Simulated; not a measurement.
# F6CrHg, PBE +U with spin-orbit coupling: a self-consistent calculation at fixed positions

Program: an electronic-structure code (development build), plane waves with its own PAW datasets. The cell is a crystal's, with a point defect. It was generated, and needn't be a real material.

## Input

Lengths are in Å, energies in eV and positions fractional. Keys for the starting density, mixing and convergence are left out.

```yaml
crystal:
  lattice:
    - [5.086156, -0.027627, -0.027496]
    - [-2.567004, 4.253641, 0.016025]
    - [-0.009545, -2.82411, 4.904622]
  atoms:
    - { symbol: F, position: [0.207791, 0.839055, 0.769476] }
    - { symbol: F, position: [0.945911, 0.160406, 0.799809] }
    - { symbol: F, position: [0.615841, 0.547763, 0.793682] }
    - { symbol: Cr, position: [0.730962, 0.095382, 0.189789], spin: 3, spin_axis: [-0.00169, -0.499, 0.8666] }
    - { symbol: F, position: [0.069976, 0.80549, 0.239543] }
    - { symbol: F, position: [0.333252, 0.420991, 0.185115] }
    - { symbol: F, position: [0.017643, 0.996093, 0.992573] }
    - { symbol: Hg, position: [0.466994, 0.006687, 0.492578] }
kpoints:
  mp_grid: { grid: [4, 5, 4], shift: [0.0, 0.5, 0.5] }
magnetization:
  noncollinear: true
  spin_orbit: true
scf:
  occupations: { method: methfessel_paxton, width: 0.0207 }
hamiltonian:
  pseudopotentials: { kind: paw_fr }
  xc: pbe
  hubbard:
    projectors: all-electron-ortho-atomic
    sites: [{ species: Cr, l: d, u_eff: 2.95 }]
total_charge: 1
basis:
  ecutwfc: 420
```

## Result

- Free energy: -22070.3725 eV per cell, -2758.7966 eV per atom (its zero depends on the PAW datasets)
- Energy extrapolated to zero smearing: -22070.3725 eV per cell
- Valence electrons: 75
- k-points at the start of the run: 80
- Spin: spinor wavefunctions
- Total spin moment of the cell: about (0.0, 1.3, 1.7) μB

Electrons near each atom are the smooth valence density's integral over a sphere (radii in Å: F 0.96, Cr 1.40, Hg 1.40). The spheres may overlap, only waves up to 11 Å⁻¹ are summed, and the values aren't ionic charges. The spin moments are the program's own, under a smooth weight round each atom that overlaps its neighbours', so an atom can show some of a neighbour's spin and they needn't add up to the total.

| Atom | Electrons | Spin moment (x, y, z), μB |
|---|---|---|
| F 1 | 6.56 | 0.01, -0.24, -0.32 |
| F 2 | 6.47 | 0.02, -0.31, -0.41 |
| F 3 | 6.55 | 0.02, -0.04, -0.05 |
| Cr 4 | 12.89 | -0.05, 2.02, 2.68 |
| F 5 | 6.63 | 0.00, -0.03, -0.04 |
| F 6 | 6.54 | 0.01, -0.14, -0.19 |
| F 7 | 6.53 | 0.03, -0.37, -0.49 |
| Hg 8 | 18.67 | 0.00, 0.05, 0.06 |

Eigenvalues of the Hubbard occupation matrices (spin and orbital together):

- Cr 4 3d: 0.02 0.02 0.04 0.06 0.11 0.28 0.90 0.97 0.98 0.98

Long-wave Fourier components of the smooth valence density, as its integral over the cell times exp(-iG·r), in electrons:

| h k l | d, Å | Re | Im |
|---|---|---|---|
| 0 0 1 | 4.906 | 1.60 | -4.77 |
| 1 -1 0 | 4.212 | -8.60 | -0.37 |
| 1 0 0 | 4.153 | -4.98 | -0.72 |
| 0 1 -1 | 4.073 | -3.51 | 2.59 |
| 1 0 -1 | 3.752 | 16.9 | 2.81 |
| 1 -1 1 | 3.750 | 25.6 | 12.7 |
| 0 1 0 | 3.675 | 25.8 | -1.63 |
| 1 -1 -1 | 2.832 | 12.5 | 1.10 |
| 1 0 1 | 2.795 | 17.7 | 5.71 |
| 0 1 -2 | 2.778 | 15.5 | -1.34 |
| 2 -1 0 | 2.543 | -0.61 | -0.22 |
| 1 -2 1 | 2.482 | 2.19 | 8.80 |
| 1 1 -1 | 2.459 | -3.74 | -0.30 |
| 0 0 2 | 2.453 | -11.6 | -1.76 |

This state isn't known to be the ground state.
